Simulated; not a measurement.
# Pd2As2Pr, r2SCAN: a self-consistent calculation at fixed positions

Program: an electronic-structure code (development build), plane waves with its own PAW datasets. The cell is a slab in vacuum. It was generated, and needn't be a real material.

## Input

Lengths are in Å, energies in eV and positions fractional. Keys for the starting density, mixing and convergence are left out.

```yaml
crystal:
  lattice:
    - [4.44921, 0.0, 0.0]
    - [-0.308206, -4.548282, 0.0]
    - [0.0, 0.0, 14.152262]
  atoms:
    - { symbol: Pd, position: [0.276213, 0.818765, 0.039865] }
    - { symbol: Pd, position: [0.809916, 0.300224, 0.043758] }
    - { symbol: As, position: [0.767651, 0.832516, 0.321067] }
    - { symbol: As, position: [0.747373, 0.781741, 0.129498] }
    - { symbol: Pr, position: [0.242789, 0.278181, 0.237751] }
kpoints:
  mp_grid: { grid: [4, 4, 1], shift: [0.5, 0.5, 0.0] }
magnetization:
  spin_polarized: false
scf:
  occupations: { method: fermi_dirac }
  lower_state_search: standard
hamiltonian:
  pseudopotentials: { kind: paw }
  xc: r2scan
basis:
  ecutwfc: 500
```

## Result

- Free energy: -30648.9070 eV per cell, -6129.7814 eV per atom (its zero depends on the PAW datasets)
- Energy extrapolated to zero smearing: -30648.6892 eV per cell
- Valence electrons: 79
- k-points at the start of the run: 8
- Spin: not polarised

Electrons near each atom are the smooth valence density's integral over a sphere (radii in Å: Pd 1.40, As 1.40, Pr 1.40). The spheres may overlap, only waves up to 11 Å⁻¹ are summed, and the values aren't ionic charges.

| Atom | Electrons |
|---|---|
| Pd 1 | 17.14 |
| Pd 2 | 17.12 |
| As 3 | 13.85 |
| As 4 | 14.06 |
| Pr 5 | 10.23 |

Long-wave Fourier components of the smooth valence density, as its integral over the cell times exp(-iG·r), in electrons:

| h k l | d, Å | Re | Im |
|---|---|---|---|
| 0 0 1 | 14.152 | 38.7 | -45.4 |
| 0 0 2 | 7.076 | 8.53 | -21.3 |
| 0 0 3 | 4.717 | 21.7 | -18.0 |
| 0 1 0 | 4.548 | 8.71 | 13.9 |
| 1 0 0 | 4.439 | 4.51 | 15.3 |
| 0 1 1 | 4.330 | 10.1 | -3.74 |
| 0 1 -1 | 4.330 | -9.23 | 8.43 |
| 1 0 1 | 4.236 | 13.8 | -0.81 |
| 1 0 -1 | 4.236 | -9.59 | 3.80 |
| 0 1 2 | 3.826 | 0.27 | 1.83 |
| 0 1 -2 | 3.826 | -2.51 | -1.91 |
| 1 0 2 | 3.760 | 2.61 | -2.14 |
| 1 0 -2 | 3.760 | -0.34 | -1.28 |
| 0 0 4 | 3.538 | 6.02 | -30.5 |

This state isn't known to be the ground state.
